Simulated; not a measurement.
# Ba3In2Br2O5, a composed functional: a self-consistent calculation at fixed positions

Program: an electronic-structure code (development build), plane waves with its own PAW datasets. The cell is a slab in vacuum. It was generated, and needn't be a real material.

## Input

Lengths are in Å, energies in eV and positions fractional. Keys for the starting density, mixing and convergence are left out.

```yaml
crystal:
  lattice:
    - [4.186101, 0.0, 0.0]
    - [2.300471, 12.375232, 0.0]
    - [0.0, 0.0, 20.36024714]
  atoms:
    - { symbol: Ba, position: [0.43507, 0.995259, 0.45712257] }
    - { symbol: Ba, position: [0.41965, 0.291792, 0.4174802] }
    - { symbol: Ba, position: [0.633179, 0.676023, 0.46352128] }
    - { symbol: In, position: [0.095896, 0.87696, 0.57376156] }
    - { symbol: In, position: [0.930526, 0.182419, 0.53942925] }
    - { symbol: Br, position: [0.229412, 0.648974, 0.5825198] }
    - { symbol: Br, position: [0.778128, 0.43794, 0.49631732] }
    - { symbol: O, position: [0.589252, 0.852381, 0.55509005] }
    - { symbol: O, position: [0.148459, 0.830373, 0.46698241] }
    - { symbol: O, position: [0.440491, 0.209064, 0.54468644] }
    - { symbol: O, position: [0.875836, 0.187309, 0.43231663] }
    - { symbol: O, position: [0.942286, 0.015176, 0.55655998] }
kpoints:
  mp_grid: { grid: [5, 2, 1], shift: [0.5, 0.0, 0.0] }
magnetization:
  spin_polarized: false
scf:
  occupations: { method: fermi_dirac, width: 0.1393 }
  lower_state_search: "off"
hamiltonian:
  pseudopotentials: { kind: paw }
  xc: { exchange: { pbe: 0.52, rpw86: 0.48 }, correlation: lda }
efield:
  axis: 3
  dipole_correction: true
basis:
  ecutwfc: 420
```

## Result

- Free energy: -38050.7679 eV per cell, -3170.8973 eV per atom (its zero depends on the PAW datasets)
- Energy extrapolated to zero smearing: -38050.7238 eV per cell
- Valence electrons: 100
- k-points at the start of the run: 6
- Spin: not polarised

Electrons near each atom are the smooth valence density's integral over a sphere (radii in Å: Ba 1.40, In 1.40, Br 1.40, O 0.95). The spheres may overlap, only waves up to 11 Å⁻¹ are summed, and the values aren't ionic charges.

| Atom | Electrons |
|---|---|
| Ba 1 | 7.38 |
| Ba 2 | 7.57 |
| Ba 3 | 7.39 |
| In 4 | 12.01 |
| In 5 | 11.52 |
| Br 6 | 6.10 |
| Br 7 | 6.15 |
| O 8 | 5.64 |
| O 9 | 5.61 |
| O 10 | 5.62 |
| O 11 | 5.71 |
| O 12 | 5.81 |

Long-wave Fourier components of the smooth valence density, as its integral over the cell times exp(-iG·r), in electrons:

| h k l | d, Å | Re | Im |
|---|---|---|---|
| 0 0 1 | 20.360 | -92.3 | 4.83 |
| 0 1 0 | 12.375 | 22.7 | -1.97 |
| 0 1 1 | 10.575 | -28.4 | 7.01 |
| 0 1 -1 | 10.575 | -14.0 | -3.09 |
| 0 0 2 | 10.180 | 71.7 | -8.87 |
| 0 1 2 | 7.862 | 27.9 | -11.1 |
| 0 1 -2 | 7.862 | 5.77 | 7.20 |
| 0 0 3 | 6.787 | -44.2 | 11.4 |
| 0 2 0 | 6.188 | -16.3 | 2.00 |
| 0 1 3 | 5.951 | -20.1 | 13.6 |
| 0 1 -3 | 5.951 | -0.41 | -9.69 |
| 0 2 1 | 5.920 | 13.9 | 0.41 |
| 0 2 -1 | 5.920 | 15.4 | -3.71 |
| 0 2 2 | 5.287 | -8.84 | -2.45 |

This state isn't known to be the ground state.
